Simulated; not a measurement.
# Sm4N4, a composed functional: a self-consistent calculation at fixed positions

Program: an electronic-structure code (development build), plane waves with its own PAW datasets. The cell is strained, with displaced atoms. It was generated, and needn't be a real material.

## Input

Lengths are in Å, energies in eV and positions fractional. Keys for the starting density, mixing and convergence are left out.

```yaml
crystal:
  lattice:
    - [-2.503412, 2.482636, 5.121724]
    - [2.517287, -2.518121, 5.146404]
    - [2.592321, 2.58235, -0.005402]
  atoms:
    - { symbol: Sm, position: [0.998759, 0.987259, 0.949343] }
    - { symbol: Sm, position: [0.996354, 0.508108, 0.529059] }
    - { symbol: Sm, position: [0.452983, 0.031831, 0.470544] }
    - { symbol: Sm, position: [0.517394, 0.492336, 0.976234] }
    - { symbol: "N", position: [0.22267, 0.273719, 0.001211] }
    - { symbol: "N", position: [0.236974, 0.761161, 0.510997] }
    - { symbol: "N", position: [0.748244, 0.281676, 0.470585] }
    - { symbol: "N", position: [0.749563, 0.748653, 0.990759] }
kpoints:
  mp_grid: { grid: [3, 3, 5], shift: [0.0, 0.5, 0.5] }
magnetization:
  spin_polarized: false
scf:
  occupations: { method: gaussian, width: 0.0217 }
  lower_state_search: "off"
hamiltonian:
  pseudopotentials: { kind: paw }
  xc: { exchange: rpw86, correlation: vwn5 }
basis:
  ecutwfc: 420
```

## Result

- Free energy: -35086.9788 eV per cell, -4385.8723 eV per atom (its zero depends on the PAW datasets)
- Energy extrapolated to zero smearing: -35086.9746 eV per cell
- Valence electrons: 84
- k-points at the start of the run: 23
- Spin: not polarised

Electrons near each atom are the smooth valence density's integral over a sphere (radii in Å: Sm 1.40, N 1.02). The spheres may overlap, only waves up to 11 Å⁻¹ are summed, and the values aren't ionic charges.

| Atom | Electrons |
|---|---|
| Sm 1 | 13.78 |
| Sm 2 | 13.81 |
| Sm 3 | 13.75 |
| Sm 4 | 13.77 |
| N 5 | 4.86 |
| N 6 | 4.84 |
| N 7 | 4.83 |
| N 8 | 4.79 |

Long-wave Fourier components of the smooth valence density, as the integral over the cell of the density times exp(-iG·r), in electrons:

| h k l | d, Å | Re | Im |
|---|---|---|---|
| 0 1 0 | 5.851 | -1.64 | -1.38 |
| 1 0 0 | 5.813 | 1.79 | -1.90 |
| 1 1 0 | 5.134 | -0.09 | -1.49 |
| 0 0 1 | 3.659 | -0.20 | 4.47 |
| 1 -1 0 | 3.543 | 1.01 | -8.04 |
| 0 1 1 | 3.104 | -2.09 | -0.14 |
| 1 0 -1 | 3.104 | -0.33 | -1.23 |
| 0 1 -1 | 3.100 | 1.43 | 3.10 |
| 1 2 0 | 3.090 | -0.76 | 2.10 |
| 1 0 1 | 3.090 | -0.28 | 8.18 |
| 2 1 0 | 3.074 | -0.23 | 5.70 |
| 1 1 -1 | 2.984 | 20.0 | -2.17 |
| 1 1 1 | 2.975 | 19.0 | 4.69 |
| 0 2 0 | 2.925 | 19.5 | 0.83 |

A later search on this cell and these settings reached a state 5.2 meV per atom lower, so the state above isn't the ground state. Spin polarisation was switched off, and a magnetic state may lie much lower.
